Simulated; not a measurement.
# Tb2Ga2, r2SCAN: a self-consistent calculation at fixed positions

Program: an electronic-structure code (development build), plane waves with its own PAW datasets. The cell is strained, with displaced atoms. It was generated, and needn't be a real material.

## Input

Lengths are in Å, energies in eV and positions fractional. Keys for the starting density, mixing and convergence are left out.

```yaml
crystal:
  lattice:
    - [4.333834, -0.00745, -0.024457]
    - [2.176294, -5.385168, -0.027673]
    - [0.023101, -0.01159, -4.022702]
  atoms:
    - { symbol: Tb, position: [0.116143, 0.727019, 0.73434] }
    - { symbol: Tb, position: [0.883954, 0.285703, 0.210096] }
    - { symbol: Ga, position: [0.449477, 0.133164, 0.770893] }
    - { symbol: Ga, position: [0.561898, 0.856594, 0.224223] }
kpoints:
  mp_grid: { grid: [5, 4, 5], shift: [0.5, 0.5, 0.5] }
magnetization:
  spin_polarized: false
scf:
  occupations: { method: fermi_dirac, width: 0.0308 }
  lower_state_search: standard
hamiltonian:
  pseudopotentials: { kind: paw }
  xc: r2scan
basis:
  ecutwfc: 500
```

## Result

- Free energy: -27485.3569 eV per cell, -6871.3392 eV per atom (its zero depends on the PAW datasets)
- Energy extrapolated to zero smearing: -27485.3438 eV per cell
- Valence electrons: 64
- k-points at the start of the run: 50
- Spin: not polarised

Electrons near each atom are the smooth valence density's integral over a sphere (radii in Å: Tb 1.40, Ga 1.40). The spheres may overlap, only waves up to 11 Å⁻¹ are summed, and the values aren't ionic charges.

| Atom | Electrons |
|---|---|
| Tb 1 | 16.79 |
| Tb 2 | 16.78 |
| Ga 3 | 12.34 |
| Ga 4 | 12.34 |

Long-wave Fourier components of the smooth valence density, as its integral over the cell times exp(-iG·r), in electrons:

| h k l | d, Å | Re | Im |
|---|---|---|---|
| 0 1 0 | 5.381 | 9.12 | 0.71 |
| 1 1 0 | 4.025 | -3.80 | -0.52 |
| 0 0 1 | 4.022 | 5.19 | 0.42 |
| 1 0 0 | 4.015 | 1.17 | 0.70 |
| 0 1 1 | 3.231 | -7.73 | -2.48 |
| 0 1 -1 | 3.213 | 10.2 | -5.24 |
| 1 1 1 | 2.863 | -29.0 | -2.54 |
| 1 0 1 | 2.854 | 19.5 | 2.68 |
| 1 0 -1 | 2.830 | -21.7 | 2.75 |
| 1 1 -1 | 2.827 | 25.6 | -4.29 |
| 1 2 0 | 2.768 | -23.4 | 1.53 |
| 1 -1 0 | 2.759 | -23.0 | -0.27 |
| 0 2 0 | 2.691 | -22.8 | 1.38 |
| 1 2 1 | 2.293 | -22.8 | -1.39 |

This state isn't known to be the ground state.
